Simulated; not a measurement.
# Ag6Sb2, a composed functional: a self-consistent calculation at fixed positions

Program: an electronic-structure code (development build), plane waves with its own PAW datasets. The cell is strained, with displaced atoms. It was generated, and needn't be a real material.

## Input

Lengths are in Å, energies in eV and positions fractional. Keys for the starting density, mixing and convergence are left out.

```yaml
crystal:
  lattice:
    - [6.001311, 0.050279, -0.053741]
    - [0.04071, 4.862838, 0.035419]
    - [-0.047012, 0.038268, 5.251208]
  atoms:
    - { symbol: Ag, position: [0.257193, 0.992034, 0.845112] }
    - { symbol: Ag, position: [0.760568, 0.981051, 0.84186] }
    - { symbol: Ag, position: [0.753291, 0.476646, 0.160554] }
    - { symbol: Ag, position: [0.242534, 0.493881, 0.175432] }
    - { symbol: Sb, position: [0.009755, 0.996912, 0.359367] }
    - { symbol: Sb, position: [0.50553, 0.489979, 0.66251] }
    - { symbol: Ag, position: [0.004418, 0.524098, 0.639464] }
    - { symbol: Ag, position: [0.50641, 0.010372, 0.36087] }
kpoints:
  mp_grid: { grid: [2, 3, 2], shift: [0, 0, 0] }
magnetization:
  spin_polarized: false
scf:
  occupations: { method: cold, width: 0.0261 }
hamiltonian:
  pseudopotentials: { kind: paw }
  xc:
    exchange: pbe
    correlation: pbe
    exx: { coeff: 0.163, omega: 0.305 }
basis:
  ecutwfc: 420
```

## Result

The hybrid ran on the mesh above. Its free energy and density were then corrected to a 3×4×4 mesh, by adding the change that a PBE run showed between the two meshes.

- Free energy: -58529.9478 eV per cell, -7316.2435 eV per atom (its zero depends on the PAW datasets)
- Valence electrons: 144
- k-points at the start of the run: 8
- Spin: not polarised

Electrons near each atom are the smooth valence density's integral over a sphere (radii in Å: Ag 1.40, Sb 1.40). The spheres may overlap, only waves up to 11 Å⁻¹ are summed, and the values aren't ionic charges.

| Atom | Electrons |
|---|---|
| Ag 1 | 18.06 |
| Ag 2 | 18.07 |
| Ag 3 | 18.06 |
| Ag 4 | 18.07 |
| Sb 5 | 13.13 |
| Sb 6 | 13.10 |
| Ag 7 | 18.13 |
| Ag 8 | 18.09 |

Long-wave Fourier components of the smooth valence density, as its integral over the cell times exp(-iG·r), in electrons:

| h k l | d, Å | Re | Im |
|---|---|---|---|
| 1 0 0 | 6.000 | 1.49 | -0.14 |
| 0 0 1 | 5.250 | -0.84 | -0.22 |
| 0 1 0 | 4.862 | 0.22 | 0.61 |
| 1 0 -1 | 3.987 | 0.34 | -3.65 |
| 1 0 1 | 3.916 | -1.40 | 5.77 |
| 1 1 0 | 3.809 | -7.95 | 4.05 |
| 1 -1 0 | 3.747 | -9.32 | -3.99 |
| 0 1 1 | 3.594 | -5.38 | 9.31 |
| 0 1 -1 | 3.541 | 6.37 | -10.5 |
| 1 1 1 | 3.083 | 5.17 | -3.58 |
| 1 1 -1 | 3.083 | 6.63 | -3.40 |
| 1 -1 -1 | 3.083 | 3.53 | -2.77 |
| 1 -1 1 | 3.017 | 7.25 | 4.49 |
| 2 0 0 | 3.000 | -7.50 | -1.26 |

This state isn't known to be the ground state.
